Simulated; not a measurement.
# NaO2Rh, a composed functional: a self-consistent calculation at fixed positions

Program: an electronic-structure code (development build), plane waves with its own PAW datasets. The cell is strained, with displaced atoms. It was generated, and needn't be a real material.

## Input

Lengths are in Å, energies in eV and positions fractional. Keys for the starting density, mixing and convergence are left out.

```yaml
crystal:
  lattice:
    - [3.120739, 0.034265, -0.012061]
    - [-1.530695, 2.536806, 0.015937]
    - [-0.03994, -1.683505, 4.913271]
  atoms:
    - { symbol: Na, position: [0.993151, 0.984728, 0.996556] }
    - { symbol: O, position: [0.245071, 0.502317, 0.741612] }
    - { symbol: O, position: [0.798799, 0.535769, 0.255476] }
    - { symbol: Rh, position: [0.508581, 0.964038, 0.503083], spin: 1.0 }
kpoints:
  mp_grid: { grid: [4, 5, 2], shift: [0, 0, 0] }
magnetization:
  spin_polarized: true
scf:
  occupations: { method: fermi_dirac }
hamiltonian:
  pseudopotentials: { kind: paw }
  xc: { exchange: pbe, correlation: pbe, exx: { coeff: 0.234 } }
basis:
  ecutwfc: 420
```

## Result

The hybrid ran on the mesh above. Its free energy and density were then corrected to a 7×7×4 mesh, by adding the change that a PBE run showed between the two meshes.

- Free energy: -9024.3922 eV per cell, -2256.0980 eV per atom (its zero depends on the PAW datasets)
- Valence electrons: 38
- k-points at the start of the run: 22
- Spin: collinear, with every site's spin moment under 0.01 μB

Electrons near each atom are the smooth valence density's integral over a sphere (radii in Å: Na 1.40, O 0.95, Rh 1.40). The spheres may overlap, only waves up to 11 Å⁻¹ are summed, and the values aren't ionic charges.

| Atom | Electrons |
|---|---|
| Na 1 | 9.06 |
| O 2 | 5.73 |
| O 3 | 5.70 |
| Rh 4 | 16.44 |

Long-wave Fourier components of the smooth valence density, as the integral over the cell of the density times exp(-iG·r), in electrons:

| h k l | d, Å | Re | Im |
|---|---|---|---|
| 0 0 1 | 4.920 | -6.57 | 0.42 |
| 1 0 0 | 2.645 | -1.78 | 0.60 |
| 1 -1 0 | 2.600 | -3.19 | 2.23 |
| 1 0 -1 | 2.529 | 7.52 | 0.97 |
| 0 1 -1 | 2.513 | -3.03 | -1.62 |
| 1 -1 1 | 2.474 | 6.87 | -2.74 |
| 0 0 2 | 2.460 | 7.24 | -0.22 |
| 0 1 0 | 2.419 | 6.93 | 3.42 |
| 1 0 1 | 2.171 | 19.6 | -1.03 |
| 1 -1 -1 | 2.156 | 19.4 | -2.52 |
| 0 1 -2 | 2.092 | 18.7 | 1.28 |
| 1 0 -2 | 1.991 | -1.96 | 0.19 |
| 1 -1 2 | 1.956 | -0.10 | 1.99 |
| 0 1 1 | 1.939 | -0.27 | -0.80 |

This state isn't known to be the ground state.
